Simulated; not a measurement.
# Ba2P2Br6, PBE: a self-consistent calculation at fixed positions

Program: an electronic-structure code (development build), plane waves with its own PAW datasets. The cell is a known structure type with other elements put in, at an estimated volume. It was generated, and needn't be a real material.

## Input

Lengths are in Å, energies in eV and positions fractional. Keys for the starting density, mixing and convergence are left out.

```yaml
crystal:
  lattice:
    - [7.125362, 0.0, 0.0]
    - [-3.562681, 6.170749, 0.0]
    - [0.0, 0.0, 5.609425]
  atoms:
    - { symbol: Ba, position: [0.33333, 0.66667, 0.24064] }
    - { symbol: Ba, position: [0.66667, 0.33333, 0.74064] }
    - { symbol: P, position: [0.0, 0.0, 0.99046] }
    - { symbol: P, position: [0.0, 0.0, 0.49046] }
    - { symbol: Br, position: [0.16846, 0.33692, 0.73768] }
    - { symbol: Br, position: [0.66308, 0.83154, 0.74047] }
    - { symbol: Br, position: [0.16846, 0.83154, 0.74047] }
    - { symbol: Br, position: [0.83154, 0.66308, 0.24047] }
    - { symbol: Br, position: [0.33692, 0.16846, 0.24047] }
    - { symbol: Br, position: [0.83154, 0.16846, 0.24047] }
kpoints:
  mp_grid: { grid: [3, 3, 3], shift: [0.0, 0.0, 0.0] }
magnetization:
  spin_polarized: false
scf:
  occupations: { method: fermi_dirac }
  lower_state_search: "off"
hamiltonian:
  pseudopotentials: { kind: paw }
  xc: pbe
basis:
  ecutwfc: 420
```

## Result

- Free energy: -30113.0612 eV per cell, -3011.3061 eV per atom (its zero depends on the PAW datasets)
- Energy extrapolated to zero smearing: -30112.9649 eV per cell
- Valence electrons: 72
- k-points at the start of the run: 10
- Spin: not polarised

Electrons near each atom are the smooth valence density's integral over a sphere (radii in Å: Ba 1.40, P 1.39, Br 1.40). The spheres may overlap, only waves up to 11 Å⁻¹ are summed, and the values aren't ionic charges.

| Atom | Electrons |
|---|---|
| Ba 1 | 7.34 |
| Ba 2 | 7.34 |
| P 3 | 4.64 |
| P 4 | 4.65 |
| Br 5 | 6.20 |
| Br 6 | 6.20 |
| Br 7 | 6.20 |
| Br 8 | 6.20 |
| Br 9 | 6.20 |
| Br 10 | 6.20 |

Long-wave Fourier components of the smooth valence density, as its integral over the cell times exp(-iG·r), in electrons:

| h k l | d, Å | Re | Im |
|---|---|---|---|
| 0 1 0 | 6.171 | 5.61 | 0.00 |
| 1 0 0 | 6.171 | 5.61 | 0.00 |
| 1 -1 0 | 6.171 | 5.61 | 0.00 |
| 0 0 1 | 5.609 | -0.09 | -0.01 |
| 0 1 1 | 4.151 | 1.37 | 0.14 |
| 0 1 -1 | 4.151 | -1.28 | 0.13 |
| 1 0 1 | 4.151 | -1.37 | 0.00 |
| 1 0 -1 | 4.151 | 1.30 | 0.00 |
| 1 -1 1 | 4.151 | 1.30 | 0.00 |
| 1 -1 -1 | 4.151 | -1.37 | 0.00 |
| 1 1 0 | 3.563 | 6.36 | 0.00 |
| 1 -2 0 | 3.563 | 6.36 | 0.00 |
| 2 -1 0 | 3.563 | 6.36 | 0.00 |
| 0 2 0 | 3.085 | -8.89 | 0.00 |

This state isn't known to be the ground state.
